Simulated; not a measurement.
# Bi2Se2Te, PBE: a self-consistent calculation at fixed positions

Program: an electronic-structure code (development build), plane waves with its own PAW datasets. The cell is strained, with displaced atoms. It was generated, and needn't be a real material.

## Input

Lengths are in Å, energies in eV and positions fractional. Keys for the starting density, mixing and convergence are left out.

```yaml
crystal:
  lattice:
    - [4.081106, 0.012661, 0.007711]
    - [-2.029588, 3.54727, -0.028414]
    - [-2.018994, 1.112362, 9.575009]
  atoms:
    - { symbol: Bi, position: [0.401399, 0.570529, 0.199775] }
    - { symbol: Bi, position: [0.664378, 0.425411, 0.810868] }
    - { symbol: Se, position: [0.22602, 0.745316, 0.657494] }
    - { symbol: Se, position: [0.745447, 0.24426, 0.378443] }
    - { symbol: Te, position: [0.973705, 0.027533, 0.947287] }
kpoints:
  mp_grid: { grid: [5, 5, 2], shift: [0.0, 0.0, 0.0] }
magnetization:
  spin_polarized: false
scf:
  occupations: { method: fermi_dirac, width: 0.0247 }
  lower_state_search: "off"
hamiltonian:
  pseudopotentials: { kind: paw }
  xc: pbe
basis:
  ecutwfc: 420
```

## Result

- Free energy: -42709.4498 eV per cell, -8541.8900 eV per atom (its zero depends on the PAW datasets)
- Energy extrapolated to zero smearing: -42709.4498 eV per cell
- Valence electrons: 78
- k-points at the start of the run: 26
- Spin: not polarised

Electrons near each atom are the smooth valence density's integral over a sphere (radii in Å: Bi 1.40, Se 1.40, Te 1.40). The spheres may overlap, only waves up to 11 Å⁻¹ are summed, and the values aren't ionic charges.

| Atom | Electrons |
|---|---|
| Bi 1 | 12.71 |
| Bi 2 | 13.09 |
| Se 3 | 15.04 |
| Se 4 | 14.86 |
| Te 5 | 14.43 |

Long-wave Fourier components of the smooth valence density, as its integral over the cell times exp(-iG·r), in electrons:

| h k l | d, Å | Re | Im |
|---|---|---|---|
| 0 0 1 | 9.586 | 4.17 | 6.82 |
| 0 0 2 | 4.793 | -11.9 | 9.98 |
| 0 1 0 | 3.532 | -5.81 | -1.99 |
| 1 0 0 | 3.520 | -0.15 | 4.31 |
| 1 -1 -1 | 3.499 | 10.1 | 5.14 |
| 1 0 -1 | 3.448 | -0.28 | -6.91 |
| 0 1 1 | 3.438 | -5.84 | 3.01 |
| 1 -1 0 | 3.436 | -8.70 | 0.98 |
| 0 1 -1 | 3.203 | 13.8 | -2.84 |
| 0 0 3 | 3.195 | 9.64 | 3.20 |
| 1 0 1 | 3.178 | 10.2 | 8.01 |
| 1 -1 -2 | 3.156 | 1.02 | 0.49 |
| 1 0 -2 | 3.025 | 44.1 | -0.08 |
| 1 -1 1 | 3.022 | 37.7 | 1.16 |

This state isn't known to be the ground state.
